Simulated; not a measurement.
# O6B2Ba6H2, PBE: a self-consistent calculation at fixed positions

Program: an electronic-structure code (development build), plane waves with its own PAW datasets. The cell is a known structure type with other elements put in, at an estimated volume. It was generated, and needn't be a real material.

## Input

Lengths are in Å, energies in eV and positions fractional. Keys for the starting density, mixing and convergence are left out.

```yaml
crystal:
  lattice:
    - [2.700598, 4.677572, 0.0]
    - [-2.700598, 4.677572, 0.0]
    - [0.0, 0.0, 13.258554]
  atoms:
    - { symbol: O, position: [0.5198, 0.5198, 0.25] }
    - { symbol: O, position: [0.4802, 0.0396, 0.75] }
    - { symbol: O, position: [0.9604, 0.5198, 0.25] }
    - { symbol: O, position: [0.4802, 0.4802, 0.75] }
    - { symbol: O, position: [0.5198, 0.9604, 0.25] }
    - { symbol: O, position: [0.0396, 0.4802, 0.75] }
    - { symbol: B, position: [0.3333, 0.3334, 0.75] }
    - { symbol: B, position: [0.6666, 0.6667, 0.25] }
    - { symbol: Ba, position: [0.3333, 0.3334, 0.09766] }
    - { symbol: Ba, position: [0.6666, 0.6667, 0.59766] }
    - { symbol: Ba, position: [0.3333, 0.3334, 0.40234] }
    - { symbol: Ba, position: [0.6667, 0.6667, 0.90234] }
    - { symbol: Ba, position: [0.0, 0.0, 0.25] }
    - { symbol: Ba, position: [0.0, 0.0, 0.75] }
    - { symbol: H, position: [0.0, 0.0, 0.0] }
    - { symbol: H, position: [0.0, 0.0, 0.5] }
kpoints:
  mp_grid: { grid: [4, 4, 2], shift: [0.0, 0.0, 0.5] }
magnetization:
  spin_polarized: false
scf:
  occupations: { method: fermi_dirac }
  lower_state_search: "off"
hamiltonian:
  pseudopotentials: { kind: paw }
  xc: pbe
basis:
  ecutwfc: 420
```

## Result

- Free energy: -39459.2805 eV per cell, -2466.2050 eV per atom (its zero depends on the PAW datasets)
- Energy extrapolated to zero smearing: -39459.0951 eV per cell
- Valence electrons: 104
- k-points at the start of the run: 16
- Spin: not polarised

Electrons near each atom are the smooth valence density's integral over a sphere (radii in Å: O 0.95, B 1.15, Ba 1.40, H 0.66). The spheres may overlap, only waves up to 11 Å⁻¹ are summed, and the values aren't ionic charges.

| Atom | Electrons |
|---|---|
| O 1 | 5.88 |
| O 2 | 5.87 |
| O 3 | 5.87 |
| O 4 | 5.88 |
| O 5 | 5.88 |
| O 6 | 5.88 |
| B 7 | 5.41 |
| B 8 | 5.41 |
| Ba 9 | 7.39 |
| Ba 10 | 7.39 |
| Ba 11 | 7.39 |
| Ba 12 | 7.39 |
| Ba 13 | 7.45 |
| Ba 14 | 7.45 |
| H 15 | 0.54 |
| H 16 | 0.54 |

Long-wave Fourier components of the smooth valence density, as its integral over the cell times exp(-iG·r), in electrons:

| h k l | d, Å | Re | Im |
|---|---|---|---|
| 0 0 2 | 6.629 | -42.4 | 0.00 |
| 0 1 0 | 4.678 | -11.0 | 0.00 |
| 1 0 0 | 4.678 | -11.0 | 0.00 |
| 1 1 0 | 4.678 | -11.0 | 0.00 |
| 0 1 1 | 4.411 | -2.93 | 0.00 |
| 0 1 -1 | 4.411 | 2.93 | 0.00 |
| 1 0 1 | 4.411 | -2.93 | 0.00 |
| 1 0 -1 | 4.411 | 2.94 | 0.00 |
| 1 1 1 | 4.411 | 2.93 | 0.00 |
| 1 1 -1 | 4.411 | -2.93 | 0.00 |
| 0 1 2 | 3.822 | 0.67 | 0.00 |
| 0 1 -2 | 3.822 | 0.67 | 0.00 |
| 1 0 2 | 3.822 | 0.67 | 0.00 |
| 1 0 -2 | 3.822 | 0.67 | 0.00 |

This state isn't known to be the ground state.
